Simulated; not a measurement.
# Na4Ag2As2, a composed functional: a self-consistent calculation at fixed positions

Program: an electronic-structure code (development build), plane waves with its own PAW datasets. The cell is strained, with displaced atoms. It was generated, and needn't be a real material.

## Input

Lengths are in Å, energies in eV and positions fractional. Keys for the starting density, mixing and convergence are left out.

```yaml
crystal:
  lattice:
    - [4.427461, 3.587133, 0.09835]
    - [4.498845, -3.672388, -0.088123]
    - [-0.006503, -0.141628, -5.477251]
  atoms:
    - { symbol: Na, position: [0.643553, 0.975683, 0.712947] }
    - { symbol: Na, position: [0.326672, 0.058238, 0.201281] }
    - { symbol: Na, position: [0.96256, 0.663478, 0.259438] }
    - { symbol: Na, position: [0.076654, 0.297443, 0.769052] }
    - { symbol: Ag, position: [0.50236, 0.477669, 0.987623] }
    - { symbol: Ag, position: [0.47703, 0.461194, 0.508204] }
    - { symbol: As, position: [0.220083, 0.770809, 0.739337] }
    - { symbol: As, position: [0.787705, 0.204668, 0.239594] }
kpoints:
  mp_grid: { grid: [2, 2, 2], shift: [0, 0, 0] }
magnetization:
  spin_polarized: false
scf:
  occupations: { method: fermi_dirac }
hamiltonian:
  pseudopotentials: { kind: paw }
  xc: { preset: r2scan0, exx: 0.36 }
basis:
  ecutwfc: 500
```

## Result

The hybrid ran on the mesh above. Its free energy and density were then corrected to a 3×3×4 mesh, by adding the change that an r2SCAN run showed between the two meshes.

- Free energy: -30889.4052 eV per cell, -3861.1757 eV per atom (its zero depends on the PAW datasets)
- Valence electrons: 104
- k-points at the start of the run: 8
- Spin: not polarised

Electrons near each atom are the smooth valence density's integral over a sphere (radii in Å: Na 1.40, Ag 1.40, As 1.40). The spheres may overlap, only waves up to 11 Å⁻¹ are summed, and the values aren't ionic charges.

| Atom | Electrons |
|---|---|
| Na 1 | 8.28 |
| Na 2 | 8.28 |
| Na 3 | 8.25 |
| Na 4 | 8.28 |
| Ag 5 | 18.36 |
| Ag 6 | 18.24 |
| As 7 | 14.19 |
| As 8 | 14.17 |

Long-wave Fourier components of the smooth valence density, as the integral over the cell of the density times exp(-iG·r), in electrons:

| h k l | d, Å | Re | Im |
|---|---|---|---|
| 0 1 0 | 5.682 | -18.5 | -8.41 |
| 1 0 0 | 5.575 | -21.4 | -4.92 |
| 0 0 1 | 5.472 | 0.98 | 2.26 |
| 1 1 0 | 4.463 | 33.0 | 9.40 |
| 0 1 1 | 4.019 | -13.1 | -3.79 |
| 1 0 -1 | 3.989 | -16.3 | 4.49 |
| 0 1 -1 | 3.868 | 13.1 | -0.77 |
| 1 0 1 | 3.826 | 16.5 | -4.21 |
| 1 -1 0 | 3.626 | 2.29 | -2.19 |
| 1 1 -1 | 3.463 | -0.18 | -8.67 |
| 1 1 1 | 3.453 | 0.54 | -5.13 |
| 1 -1 -1 | 3.097 | 17.2 | -3.93 |
| 1 -1 1 | 2.953 | -15.5 | -0.78 |
| 0 2 0 | 2.841 | 7.61 | 1.91 |

This state isn't known to be the ground state.
